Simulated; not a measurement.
# Au6S5Cs4, PBE: a self-consistent calculation at fixed positions

Program: an electronic-structure code (development build), plane waves with its own PAW datasets. The cell is a slab in vacuum. It was generated, and needn't be a real material.

## Input

Lengths are in Å, energies in eV and positions fractional. Keys for the starting density, mixing and convergence are left out.

```yaml
crystal:
  lattice:
    - [5.283784, 0.0, 0.0]
    - [-0.09569, -10.291299, 0.0]
    - [0.0, 0.0, 25.53213494]
  atoms:
    - { symbol: Au, position: [0.070442, 0.152008, 0.60355193] }
    - { symbol: Au, position: [0.094432, 0.907493, 0.5140788] }
    - { symbol: Au, position: [0.102806, 0.83976, 0.64587464] }
    - { symbol: Au, position: [0.057664, 0.405378, 0.5444899] }
    - { symbol: Au, position: [0.116269, 0.327133, 0.41632929] }
    - { symbol: Au, position: [0.073214, 0.643103, 0.46105623] }
    - { symbol: S, position: [0.295253, 0.343378, 0.61718387] }
    - { symbol: S, position: [0.278189, 0.845121, 0.44625968] }
    - { symbol: S, position: [0.293044, 0.215506, 0.35914431] }
    - { symbol: Cs, position: [0.855275, 0.964493, 0.35412537] }
    - { symbol: Cs, position: [0.538624, 0.563185, 0.35898495] }
    - { symbol: Cs, position: [0.513812, 0.172996, 0.5005989] }
    - { symbol: Cs, position: [0.587913, 0.659049, 0.56762523] }
    - { symbol: S, position: [0.849672, 0.463529, 0.47151773] }
    - { symbol: S, position: [0.872342, 0.962536, 0.58931046] }
kpoints:
  mp_grid: { grid: [4, 2, 1], shift: [0.5, 0.0, 0.0] }
magnetization:
  spin_polarized: false
scf:
  occupations: { method: fermi_dirac }
hamiltonian:
  pseudopotentials: { kind: paw }
  xc: pbe
basis:
  ecutwfc: 420
efield:
  axis: 3
  dipole_correction: true
```

## Result

- Free energy: -106094.9704 eV per cell, -7072.9980 eV per atom (its zero depends on the PAW datasets)
- Energy extrapolated to zero smearing: -106094.9174 eV per cell
- Valence electrons: 180
- k-points at the start of the run: 4
- Spin: not polarised

Electrons near each atom are the smooth valence density's integral over a sphere (radii in Å: Au 1.40, S 1.32, Cs 1.40). The spheres may overlap, only waves up to 11 Å⁻¹ are summed, and the values aren't ionic charges.

| Atom | Electrons |
|---|---|
| Au 1 | 17.98 |
| Au 2 | 18.16 |
| Au 3 | 17.76 |
| Au 4 | 18.00 |
| Au 5 | 18.10 |
| Au 6 | 18.03 |
| S 7 | 5.37 |
| S 8 | 5.69 |
| S 9 | 5.55 |
| Cs 10 | 6.67 |
| Cs 11 | 6.67 |
| Cs 12 | 6.70 |
| Cs 13 | 6.69 |
| S 14 | 5.71 |
| S 15 | 5.61 |

Long-wave Fourier components of the smooth valence density, as the integral over the cell of the density times exp(-iG·r), in electrons:

| h k l | d, Å | Re | Im |
|---|---|---|---|
| 0 0 1 | 25.532 | -151 | 8.68 |
| 0 0 2 | 12.766 | 81.3 | -13.6 |
| 0 1 0 | 10.291 | 1.60 | -3.13 |
| 0 1 1 | 9.545 | -2.69 | 18.9 |
| 0 1 -1 | 9.545 | 8.35 | -12.3 |
| 0 0 3 | 8.511 | -14.0 | 11.9 |
| 0 1 2 | 8.012 | -8.03 | -24.9 |
| 0 1 -2 | 8.012 | -15.8 | 21.5 |
| 0 1 3 | 6.559 | 22.0 | 15.0 |
| 0 1 -3 | 6.559 | 11.4 | -24.8 |
| 0 0 4 | 6.383 | -19.4 | -4.05 |
| 0 1 4 | 5.424 | -26.6 | 6.96 |
| 0 1 -4 | 5.424 | 3.99 | 25.7 |
| 1 0 0 | 5.284 | 71.3 | -46.0 |

This state isn't known to be the ground state.
